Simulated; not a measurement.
# Bi2Ba2Sb2NaO6, a composed functional: a self-consistent calculation at fixed positions

Program: an electronic-structure code (development build), plane waves with its own PAW datasets. The cell is a stack of two films. It was generated, and needn't be a real material.

## Input

Lengths are in Å, energies in eV and positions fractional. Keys for the starting density, mixing and convergence are left out.

```yaml
crystal:
  lattice:
    - [4.760831, -0.044309, 0.026878]
    - [-2.332695, -5.163962, -0.021303]
    - [0.060875, 0.016539, 11.119538]
  atoms:
    - { symbol: Bi, position: [0.241527, 0.605295, 0.300995] }
    - { symbol: Ba, position: [0.58228, 0.266984, 0.469491] }
    - { symbol: Ba, position: [0.91385, 0.958758, 0.131918] }
    - { symbol: Sb, position: [0.635756, 0.391763, 0.123982] }
    - { symbol: Sb, position: [0.867926, 0.840013, 0.482255] }
    - { symbol: Bi, position: [0.367623, 0.711224, 0.943636] }
    - { symbol: Na, position: [0.700959, 0.385466, 0.753969] }
    - { symbol: O, position: [0.086601, 0.371728, 0.660777] }
    - { symbol: O, position: [0.295388, 0.988613, 0.662423] }
    - { symbol: O, position: [0.702228, 0.7782, 0.660763] }
    - { symbol: O, position: [0.302725, 0.383735, 0.846644] }
    - { symbol: O, position: [0.09011, 0.770023, 0.852449] }
    - { symbol: O, position: [0.678574, 0.974703, 0.850854] }
kpoints:
  mp_grid: { grid: [4, 4, 2], shift: [0.5, 0.0, 0.5] }
magnetization:
  spin_polarized: false
scf:
  occupations: { method: gaussian, width: 0.0591 }
  lower_state_search: "off"
hamiltonian:
  pseudopotentials: { kind: paw }
  xc: { exchange: { rpw86: 0.58, slater: 0.42 }, correlation: pbe }
basis:
  ecutwfc: 420
```

## Result

- Free energy: -54005.9265 eV per cell, -4154.3020 eV per atom (its zero depends on the PAW datasets)
- Energy extrapolated to zero smearing: -54005.9082 eV per cell
- Valence electrons: 125
- k-points at the start of the run: 16
- Spin: not polarised

Electrons near each atom are the smooth valence density's integral over a sphere (radii in Å: Bi 1.40, Ba 1.40, Sb 1.40, Na 1.40, O 0.95). The spheres may overlap, only waves up to 11 Å⁻¹ are summed, and the values aren't ionic charges.

| Atom | Electrons |
|---|---|
| Bi 1 | 12.85 |
| Ba 2 | 7.44 |
| Ba 3 | 7.47 |
| Sb 4 | 13.12 |
| Sb 5 | 13.09 |
| Bi 6 | 13.65 |
| Na 7 | 8.56 |
| O 8 | 5.21 |
| O 9 | 5.19 |
| O 10 | 5.29 |
| O 11 | 5.42 |
| O 12 | 5.60 |
| O 13 | 5.48 |

Long-wave Fourier components of the smooth valence density, as its integral over the cell times exp(-iG·r), in electrons:

| h k l | d, Å | Re | Im |
|---|---|---|---|
| 0 0 1 | 11.119 | 3.29 | 9.64 |
| 0 0 2 | 5.559 | -3.19 | 2.31 |
| 0 1 0 | 5.185 | -10.7 | 15.4 |
| 0 1 -1 | 4.705 | -8.32 | -6.42 |
| 0 1 1 | 4.694 | -7.52 | 7.44 |
| 1 0 0 | 4.357 | -6.85 | 5.42 |
| 1 -1 0 | 4.296 | 1.25 | -1.49 |
| 1 0 1 | 4.069 | -12.2 | -8.40 |
| 1 0 -1 | 4.044 | -11.6 | -4.89 |
| 1 -1 1 | 4.023 | -9.38 | 4.00 |
| 1 -1 -1 | 3.992 | -7.59 | 6.28 |
| 0 1 -2 | 3.798 | 28.5 | 11.9 |
| 0 1 2 | 3.786 | -2.83 | 7.78 |
| 0 0 3 | 3.706 | -12.2 | -3.74 |

This state isn't known to be the ground state.
